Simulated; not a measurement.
# HLu3N, HSE06 with spin-orbit coupling: a self-consistent calculation at fixed positions

Program: an electronic-structure code (development build), plane waves with its own PAW datasets. The cell is a known structure type with other elements put in, then strained and with its atoms displaced. It was generated, and needn't be a real material.

## Input

Lengths are in Å, energies in eV and positions fractional. Keys for the starting density, mixing and convergence are left out.

```yaml
crystal:
  lattice:
    - [4.245822, -0.024182, 0.026584]
    - [-0.024182, 4.426515, 0.110066]
    - [0.026584, 0.110066, 4.212509]
  atoms:
    - { symbol: H, position: [0.005383, 0.966803, 0.996053] }
    - { symbol: Lu, position: [0.469707, 0.510493, 0.99865] }
    - { symbol: Lu, position: [0.986635, 0.486929, 0.47113] }
    - { symbol: Lu, position: [0.507815, 0.994483, 0.495032] }
    - { symbol: "N", position: [0.518228, 0.499567, 0.473771] }
kpoints:
  mp_grid: { grid: [3, 2, 3], shift: [0, 0, 0] }
magnetization:
  noncollinear: true
  spin_orbit: true
scf:
  occupations: { method: methfessel_paxton, width: 0.0201 }
hamiltonian:
  pseudopotentials: { kind: paw_fr }
  xc: hse06
basis:
  ecutwfc: 420
```

## Result

The hybrid ran on the mesh above. Its free energy and density were then corrected to a 4×4×4 mesh, by adding the change that a PBE run showed between the two meshes.

- Free energy: -44598.8860 eV per cell, -8919.7772 eV per atom (its zero depends on the PAW datasets)
- Valence electrons: 81
- k-points at the start of the run: 10
- Spin: spinor wavefunctions, with every site's spin moment under 0.01 μB

Electrons near each atom are the smooth valence density's integral over a sphere (radii in Å: H 0.66, Lu 1.40, N 1.02). The spheres may overlap, only waves up to 11 Å⁻¹ are summed, and the values aren't ionic charges.

| Atom | Electrons |
|---|---|
| H 1 | 0.46 |
| Lu 2 | 23.46 |
| Lu 3 | 23.45 |
| Lu 4 | 23.25 |
| N 5 | 5.35 |

Long-wave Fourier components of the smooth valence density, as its integral over the cell times exp(-iG·r), in electrons:

| h k l | d, Å | Re | Im |
|---|---|---|---|
| 0 1 0 | 4.422 | -23.9 | 0.53 |
| 1 0 0 | 4.245 | -23.3 | -0.65 |
| 0 0 1 | 4.208 | -23.1 | -4.79 |
| 0 1 1 | 3.129 | -13.9 | 5.18 |
| 1 -1 0 | 3.080 | -13.8 | 5.23 |
| 1 1 0 | 3.045 | -13.0 | -0.78 |
| 1 0 1 | 3.008 | -12.1 | -8.03 |
| 0 1 -1 | 2.974 | -13.0 | -0.97 |
| 1 0 -1 | 2.970 | -12.7 | -3.81 |
| 1 1 1 | 2.521 | 42.4 | 7.45 |
| 1 -1 -1 | 2.517 | 42.8 | -0.01 |
| 1 -1 1 | 2.455 | 41.9 | 5.62 |
| 1 1 -1 | 2.416 | 42.2 | 1.69 |
| 0 2 0 | 2.211 | 44.1 | 1.58 |

A later search on this cell and these settings reached a state 9.2 meV per atom lower, so the state above isn't the ground state.
